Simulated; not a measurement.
# P2K6, PBE: a self-consistent calculation at fixed positions

Program: an electronic-structure code (development build), plane waves with its own PAW datasets. The cell is a known structure type with other elements put in, at an estimated volume. It was generated, and needn't be a real material.

## Input

Lengths are in Å, energies in eV and positions fractional. Keys for the starting density, mixing and convergence are left out.

```yaml
crystal:
  lattice:
    - [5.970881, 0.0, 0.0]
    - [-2.98544, 5.170939, 0.0]
    - [0.0, 0.0, 10.588139]
  atoms:
    - { symbol: P, position: [0.3333, 0.6667, 0.25] }
    - { symbol: P, position: [0.6666, 0.3333, 0.75] }
    - { symbol: K, position: [0.0, 0.0, 0.25] }
    - { symbol: K, position: [0.0, 0.0, 0.75] }
    - { symbol: K, position: [0.3333, 0.6667, 0.583] }
    - { symbol: K, position: [0.6666, 0.3333, 0.083] }
    - { symbol: K, position: [0.3333, 0.6667, 0.917] }
    - { symbol: K, position: [0.6667, 0.3334, 0.417] }
kpoints:
  mp_grid: { grid: [4, 4, 2], shift: [0.0, 0.0, 0.0] }
magnetization:
  spin_polarized: false
scf:
  occupations: { method: fermi_dirac, width: 0.0108 }
  lower_state_search: "off"
hamiltonian:
  pseudopotentials: { kind: paw }
  xc: pbe
basis:
  ecutwfc: 420
```

## Result

- Free energy: -10739.7082 eV per cell, -1342.4635 eV per atom (its zero depends on the PAW datasets)
- Energy extrapolated to zero smearing: -10739.7078 eV per cell
- Valence electrons: 64
- k-points at the start of the run: 20
- Spin: not polarised

Electrons near each atom are the smooth valence density's integral over a sphere (radii in Å: P 1.39, K 1.40). The spheres may overlap, only waves up to 11 Å⁻¹ are summed, and the values aren't ionic charges.

| Atom | Electrons |
|---|---|
| P 1 | 4.11 |
| P 2 | 4.11 |
| K 3 | 7.83 |
| K 4 | 7.83 |
| K 5 | 7.82 |
| K 6 | 7.82 |
| K 7 | 7.82 |
| K 8 | 7.82 |

Long-wave Fourier components of the smooth valence density, as its integral over the cell times exp(-iG·r), in electrons:

| h k l | d, Å | Re | Im |
|---|---|---|---|
| 0 0 2 | 5.294 | -8.10 | 0.00 |
| 0 1 0 | 5.171 | -4.03 | 0.00 |
| 1 0 0 | 5.171 | -4.03 | 0.00 |
| 1 -1 0 | 5.171 | -4.03 | -0.01 |
| 0 1 1 | 4.646 | -5.33 | 0.00 |
| 0 1 -1 | 4.646 | 5.33 | 0.00 |
| 1 0 1 | 4.646 | 5.33 | 0.00 |
| 1 0 -1 | 4.646 | -5.33 | 0.00 |
| 1 -1 1 | 4.646 | -5.33 | 0.00 |
| 1 -1 -1 | 4.646 | 5.33 | 0.00 |
| 0 1 2 | 3.699 | -15.2 | 0.00 |
| 0 1 -2 | 3.699 | -15.2 | 0.00 |
| 1 0 2 | 3.699 | -15.2 | 0.00 |
| 1 0 -2 | 3.699 | -15.2 | 0.00 |

This state isn't known to be the ground state.
